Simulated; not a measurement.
# BiH, PBE: a self-consistent calculation at fixed positions

Program: an electronic-structure code (development build), plane waves with its own PAW datasets. The cell is a known structure type with other elements put in, then strained and with its atoms displaced. It was generated, and needn't be a real material.

## Input

Lengths are in Å, energies in eV and positions fractional. Keys for the starting density, mixing and convergence are left out.

```yaml
crystal:
  lattice:
    - [0.036139, 2.49216, 2.558193]
    - [2.578976, -0.089616, 2.683947]
    - [2.43744, 2.476378, 0.05192]
  atoms:
    - { symbol: Bi, position: [0.921365, 0.006305, 0.01359] }
    - { symbol: H, position: [0.459202, 0.482052, 0.502049] }
kpoints:
  mp_grid: { grid: [6, 6, 6], shift: [0.0, 0.5, 0.5] }
magnetization:
  spin_polarized: false
scf:
  occupations: { method: fermi_dirac }
  lower_state_search: "off"
hamiltonian:
  pseudopotentials: { kind: paw }
  xc: pbe
basis:
  ecutwfc: 420
```

## Result

- Free energy: -12411.0796 eV per cell, -6205.5398 eV per atom (its zero depends on the PAW datasets)
- Energy extrapolated to zero smearing: -12411.0674 eV per cell
- Valence electrons: 16
- k-points at the start of the run: 108
- Spin: not polarised

Electrons near each atom are the smooth valence density's integral over a sphere (radii in Å: Bi 1.40, H 0.66). The spheres may overlap, only waves up to 11 Å⁻¹ are summed, and the values aren't ionic charges.

| Atom | Electrons |
|---|---|
| Bi 1 | 12.72 |
| H 2 | 0.55 |

Long-wave Fourier components of the smooth valence density, as its integral over the cell times exp(-iG·r), in electrons:

| h k l | d, Å | Re | Im |
|---|---|---|---|
| 0 1 0 | 3.067 | 7.35 | -0.40 |
| 1 1 1 | 2.925 | 6.50 | 2.53 |
| 1 0 0 | 2.873 | 5.96 | 3.38 |
| 0 0 1 | 2.845 | 6.72 | -0.62 |
| 1 1 0 | 2.590 | 6.46 | 3.10 |
| 1 0 1 | 2.527 | 6.40 | 2.67 |
| 0 1 1 | 2.484 | 6.74 | -0.71 |
| 1 2 1 | 1.858 | 3.89 | 1.39 |
| 0 1 -1 | 1.833 | 4.01 | 0.21 |
| 1 -1 0 | 1.808 | 3.41 | 1.86 |
| 2 1 1 | 1.785 | 2.53 | 2.82 |
| 1 1 2 | 1.737 | 3.41 | 1.02 |
| 1 0 -1 | 1.734 | 3.01 | 1.86 |
| 1 2 0 | 1.602 | 2.24 | 0.96 |

This state isn't known to be the ground state.
